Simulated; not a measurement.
# Sn6U2, PBE: a self-consistent calculation at fixed positions

Program: an electronic-structure code (development build), plane waves with its own PAW datasets. The cell matches entry 1539775 of the Crystallography Open Database, at 1.050 times its volume per atom.

## Input

Lengths are in Å, energies in eV and positions fractional. Keys for the starting density, mixing and convergence are left out.

```yaml
crystal:
  lattice:
    - [4.70133728, 0.0, 4.70133728]
    - [0.0, 4.70133728, 0.0]
    - [4.70133728, 0.0, -4.70133728]
  atoms:
    - { symbol: Sn, position: [0.25, 0.5, 0.75], spin: 0.0 }
    - { symbol: Sn, position: [0.75, 0.5, 0.25], spin: 0.0 }
    - { symbol: Sn, position: [0.0, 0.0, 0.5], spin: 0.0 }
    - { symbol: Sn, position: [0.5, 0.0, 0.0], spin: 0.0 }
    - { symbol: Sn, position: [0.25, 0.5, 0.25], spin: 0.0 }
    - { symbol: Sn, position: [0.75, 0.5, 0.75], spin: 0.0 }
    - { symbol: U, position: [0.0, 0.0, 0.0], spin: 2.0 }
    - { symbol: U, position: [0.5, 0.0, 0.5], spin: -2.0 }
kpoints:
  mp_grid: { grid: [3, 4, 3], shift: [0.5, 0.0, 0.5] }
magnetization:
  spin_polarized: true
scf:
  occupations: { method: gaussian, width: 0.0675 }
hamiltonian:
  pseudopotentials: { kind: paw }
  xc: pbe
basis:
  ecutwfc: 420
```

## Result

- Free energy: -64327.4422 eV per cell, -8040.9303 eV per atom (its zero depends on the PAW datasets)
- Energy extrapolated to zero smearing: -64327.4284 eV per cell
- Valence electrons: 112
- k-points at the start of the run: 19 (the crystal's symmetry wasn't imposed)
- Spin: collinear
- Total spin moment of the cell: about 0.0 μB

Electrons near each atom are the smooth valence density's integral over a sphere (radii in Å: Sn 1.40, U 1.40). The spheres may overlap, only waves up to 11 Å⁻¹ are summed, and the values aren't ionic charges. The spin moments are the program's own, from other spheres that don't overlap.

| Atom | Electrons | Spin moment, μB |
|---|---|---|
| Sn 1 | 12.24 | 0.00 |
| Sn 2 | 12.24 | 0.00 |
| Sn 3 | 12.25 | 0.00 |
| Sn 4 | 12.25 | 0.00 |
| Sn 5 | 12.24 | 0.00 |
| Sn 6 | 12.24 | 0.00 |
| U 7 | 10.87 | 2.24 |
| U 8 | 10.87 | -2.24 |

Long-wave Fourier components of the smooth valence density, as the integral over the cell of the density times exp(-iG·r), in electrons:

| h k l | d, Å | Re | Im |
|---|---|---|---|
| 0 1 0 | 4.701 | -3.27 | 0.00 |
| 1 0 1 | 4.701 | -3.25 | 0.00 |
| 1 0 -1 | 4.701 | -3.25 | 0.00 |
| 0 0 2 | 3.324 | -5.06 | 0.00 |
| 1 1 1 | 3.324 | -5.09 | 0.00 |
| 1 1 -1 | 3.324 | -5.09 | 0.00 |
| 1 -1 1 | 3.324 | -5.09 | 0.00 |
| 1 -1 -1 | 3.324 | -5.09 | 0.00 |
| 2 0 0 | 3.324 | -5.06 | 0.00 |
| 0 1 2 | 2.714 | 53.6 | 0.00 |
| 0 1 -2 | 2.714 | 53.6 | 0.00 |
| 2 1 0 | 2.714 | 53.6 | 0.00 |
| 2 -1 0 | 2.714 | 53.6 | 0.00 |
| 0 2 0 | 2.351 | 44.8 | 0.00 |

This state isn't known to be the ground state. An open f shell has many self-consistent states, and a run often ends in a higher one.
